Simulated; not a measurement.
# Rb4O12N4, PBE: a self-consistent calculation at fixed positions

Program: an electronic-structure code (development build), plane waves with its own PAW datasets. The cell is a slab in vacuum. It was generated, and needn't be a real material.

## Input

Lengths are in Å, energies in eV and positions fractional. Keys for the starting density, mixing and convergence are left out.

```yaml
crystal:
  lattice:
    - [5.325815, 0.0, 0.0]
    - [0.278878, -5.717902, 0.0]
    - [0.0, 0.0, 24.45172934]
  atoms:
    - { symbol: Rb, position: [0.530928, 0.017204, 0.3265431] }
    - { symbol: Rb, position: [0.574837, 0.073494, 0.52492518] }
    - { symbol: Rb, position: [0.039397, 0.543122, 0.48121261] }
    - { symbol: Rb, position: [0.122637, 0.577932, 0.6734569] }
    - { symbol: O, position: [0.062947, 0.020015, 0.45506655] }
    - { symbol: O, position: [0.102423, 0.064484, 0.64818804] }
    - { symbol: O, position: [0.532676, 0.522677, 0.35230777] }
    - { symbol: O, position: [0.586087, 0.556348, 0.54670605] }
    - { symbol: O, position: [0.011238, 0.201214, 0.37707129] }
    - { symbol: O, position: [0.083814, 0.238629, 0.58128605] }
    - { symbol: O, position: [0.032697, 0.823555, 0.38135327] }
    - { symbol: O, position: [0.098595, 0.882671, 0.56921677] }
    - { symbol: O, position: [0.550183, 0.711989, 0.43548821] }
    - { symbol: O, position: [0.582804, 0.746007, 0.62288797] }
    - { symbol: O, position: [0.521874, 0.321185, 0.42662434] }
    - { symbol: O, position: [0.582366, 0.37455, 0.62923552] }
    - { symbol: "N", position: [0.049168, 0.021999, 0.40431645] }
    - { symbol: "N", position: [0.109496, 0.042492, 0.59769972] }
    - { symbol: "N", position: [0.50488, 0.52091, 0.40963772] }
    - { symbol: "N", position: [0.595999, 0.549914, 0.59176129] }
kpoints:
  mp_grid: { grid: [4, 3, 1], shift: [0.0, 0.0, 0.0] }
magnetization:
  spin_polarized: false
scf:
  occupations: { method: fermi_dirac }
hamiltonian:
  pseudopotentials: { kind: paw }
  xc: pbe
basis:
  ecutwfc: 420
```

## Result

- Free energy: -21399.4623 eV per cell, -1069.9731 eV per atom (its zero depends on the PAW datasets)
- Energy extrapolated to zero smearing: -21399.4611 eV per cell
- Valence electrons: 128
- k-points at the start of the run: 7
- Spin: not polarised

Electrons near each atom are the smooth valence density's integral over a sphere (radii in Å: Rb 1.40, O 0.95, N 1.02). The spheres may overlap, only waves up to 11 Å⁻¹ are summed, and the values aren't ionic charges.

| Atom | Electrons |
|---|---|
| Rb 1 | 7.45 |
| Rb 2 | 7.48 |
| Rb 3 | 7.48 |
| Rb 4 | 7.46 |
| O 5 | 6.01 |
| O 6 | 6.03 |
| O 7 | 5.68 |
| O 8 | 6.34 |
| O 9 | 6.01 |
| O 10 | 6.18 |
| O 11 | 5.93 |
| O 12 | 6.23 |
| O 13 | 5.86 |
| O 14 | 5.79 |
| O 15 | 6.04 |
| O 16 | 5.75 |
| N 17 | 6.81 |
| N 18 | 7.46 |
| N 19 | 6.31 |
| N 20 | 6.78 |

Long-wave Fourier components of the smooth valence density, as its integral over the cell times exp(-iG·r), in electrons:

| h k l | d, Å | Re | Im |
|---|---|---|---|
| 0 0 1 | 24.452 | -99.5 | 1.25 |
| 0 0 2 | 12.226 | 35.5 | -1.41 |
| 0 0 3 | 8.151 | 19.7 | 0.29 |
| 0 0 4 | 6.113 | -37.9 | 1.30 |
| 0 1 0 | 5.718 | 1.15 | 1.12 |
| 0 1 1 | 5.568 | -2.25 | -6.80 |
| 0 1 -1 | 5.568 | 0.71 | 5.61 |
| 1 0 0 | 5.319 | -2.32 | -4.42 |
| 1 0 1 | 5.198 | 6.22 | 9.92 |
| 1 0 -1 | 5.198 | -3.83 | -5.36 |
| 0 1 2 | 5.179 | 0.58 | 4.10 |
| 0 1 -2 | 5.179 | -0.70 | -4.32 |
| 0 0 5 | 4.890 | 25.4 | -2.21 |
| 1 0 2 | 4.878 | -3.02 | -3.00 |

This state isn't known to be the ground state.
